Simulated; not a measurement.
# As2Se4Lu2, a composed functional: a self-consistent calculation at fixed positions

Program: an electronic-structure code (development build), plane waves with its own PAW datasets. The cell is a known structure type with other elements put in, then strained and with its atoms displaced. It was generated, and needn't be a real material.

## Input

Lengths are in Å, energies in eV and positions fractional. Keys for the starting density, mixing and convergence are left out.

```yaml
crystal:
  lattice:
    - [-0.02677, 5.767662, 0.051976]
    - [6.465235, -2.913507, -0.043293]
    - [2.30406, -0.058433, -5.384201]
  atoms:
    - { symbol: As, position: [0.61094, 0.619901, 0.625241] }
    - { symbol: As, position: [0.967999, 0.546277, 0.139132] }
    - { symbol: Se, position: [0.518822, 0.504425, 0.247944] }
    - { symbol: Se, position: [0.940115, 0.439437, 0.804549] }
    - { symbol: Se, position: [0.752834, 0.959707, 0.493403] }
    - { symbol: Se, position: [0.250335, 0.006921, 0.988978] }
    - { symbol: Lu, position: [0.748022, 0.019225, 0.011123] }
    - { symbol: Lu, position: [0.270655, 0.991921, 0.473173] }
kpoints:
  mp_grid: { grid: [4, 3, 4], shift: [0.0, 0.0, 0.5] }
magnetization:
  spin_polarized: false
scf:
  occupations: { method: fermi_dirac }
  lower_state_search: "off"
hamiltonian:
  pseudopotentials: { kind: paw }
  xc: { exchange: r2scan, correlation: pbe }
basis:
  ecutwfc: 500
```

## Result

- Free energy: -61124.7869 eV per cell, -7640.5984 eV per atom (its zero depends on the PAW datasets)
- Energy extrapolated to zero smearing: -61124.7123 eV per cell
- Valence electrons: 144
- k-points at the start of the run: 24
- Spin: not polarised

Electrons near each atom are the smooth valence density's integral over a sphere (radii in Å: As 1.40, Se 1.40, Lu 1.40). The spheres may overlap, only waves up to 11 Å⁻¹ are summed, and the values aren't ionic charges.

| Atom | Electrons |
|---|---|
| As 1 | 14.44 |
| As 2 | 13.95 |
| Se 3 | 15.02 |
| Se 4 | 15.25 |
| Se 5 | 15.61 |
| Se 6 | 15.12 |
| Lu 7 | 22.89 |
| Lu 8 | 22.68 |

Long-wave Fourier components of the smooth valence density, as its integral over the cell times exp(-iG·r), in electrons:

| h k l | d, Å | Re | Im |
|---|---|---|---|
| 0 1 0 | 5.925 | 22.0 | 9.21 |
| 0 0 1 | 5.377 | 4.43 | -6.31 |
| 1 -1 0 | 5.188 | -0.98 | -6.81 |
| 1 0 0 | 5.182 | -0.94 | 17.6 |
| 0 1 1 | 5.115 | -3.07 | -13.5 |
| 1 -1 -1 | 4.147 | -14.8 | 17.4 |
| 1 0 1 | 4.064 | 12.6 | 20.2 |
| 1 0 -1 | 3.469 | 24.6 | 2.28 |
| 1 -1 1 | 3.424 | -25.3 | 1.98 |
| 0 1 -1 | 3.373 | -6.03 | -10.9 |
| 1 -2 -1 | 3.330 | -7.45 | 10.6 |
| 1 1 1 | 3.283 | 8.67 | 8.17 |
| 1 -2 0 | 3.261 | -2.68 | -5.59 |
| 1 1 0 | 3.257 | -8.90 | -19.4 |

This state isn't known to be the ground state.
